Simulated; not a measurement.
# B2Sb2, PBE: a self-consistent calculation at fixed positions

Program: an electronic-structure code (development build), plane waves with its own PAW datasets. The cell is a known structure type with other elements put in, then strained and with its atoms displaced. It was generated, and needn't be a real material.

## Input

Lengths are in Å, energies in eV and positions fractional. Keys for the starting density, mixing and convergence are left out.

```yaml
crystal:
  lattice:
    - [8.764213, 0.038097, -0.000257]
    - [0.025904, 6.009758, -0.016219]
    - [-0.000149, -0.013833, 5.076139]
  atoms:
    - { symbol: B, position: [0.997104, 0.492891, 0.696455] }
    - { symbol: B, position: [0.481085, 0.999021, 0.294847] }
    - { symbol: Sb, position: [0.030692, 0.000748, 0.040888] }
    - { symbol: Sb, position: [0.509595, 0.510743, 0.939157] }
kpoints:
  mp_grid: { grid: [2, 3, 4], shift: [0.0, 0.0, 0.0] }
magnetization:
  spin_polarized: false
scf:
  occupations: { method: fermi_dirac }
  lower_state_search: "off"
hamiltonian:
  pseudopotentials: { kind: paw }
  xc: pbe
basis:
  ecutwfc: 420
```

## Result

- Free energy: -13265.6422 eV per cell, -3316.4106 eV per atom (its zero depends on the PAW datasets)
- Energy extrapolated to zero smearing: -13265.4902 eV per cell
- Valence electrons: 36
- k-points at the start of the run: 14
- Spin: not polarised

Electrons near each atom are the smooth valence density's integral over a sphere (radii in Å: B 1.15, Sb 1.40). The spheres may overlap, only waves up to 11 Å⁻¹ are summed, and the values aren't ionic charges.

| Atom | Electrons |
|---|---|
| B 1 | 1.82 |
| B 2 | 1.81 |
| Sb 3 | 12.73 |
| Sb 4 | 12.73 |

Long-wave Fourier components of the smooth valence density, as the integral over the cell of the density times exp(-iG·r), in electrons:

| h k l | d, Å | Re | Im |
|---|---|---|---|
| 1 0 0 | 8.764 | -0.22 | -2.11 |
| 0 1 0 | 6.010 | 0.04 | 0.71 |
| 0 0 1 | 5.076 | 21.5 | 1.39 |
| 1 1 0 | 4.976 | 19.4 | -4.23 |
| 1 -1 0 | 4.936 | 19.5 | -2.31 |
| 1 0 -1 | 4.393 | 1.21 | 1.99 |
| 1 0 1 | 4.393 | -0.90 | -4.84 |
| 2 0 0 | 4.382 | 25.3 | -5.07 |
| 0 1 -1 | 3.888 | 0.71 | 10.2 |
| 0 1 1 | 3.868 | 0.33 | -8.88 |
| 1 1 -1 | 3.562 | 19.6 | -4.22 |
| 2 1 0 | 3.555 | -0.62 | -1.69 |
| 1 -1 1 | 3.547 | 18.8 | -0.43 |
| 1 1 1 | 3.546 | 19.3 | -1.78 |

This state isn't known to be the ground state.
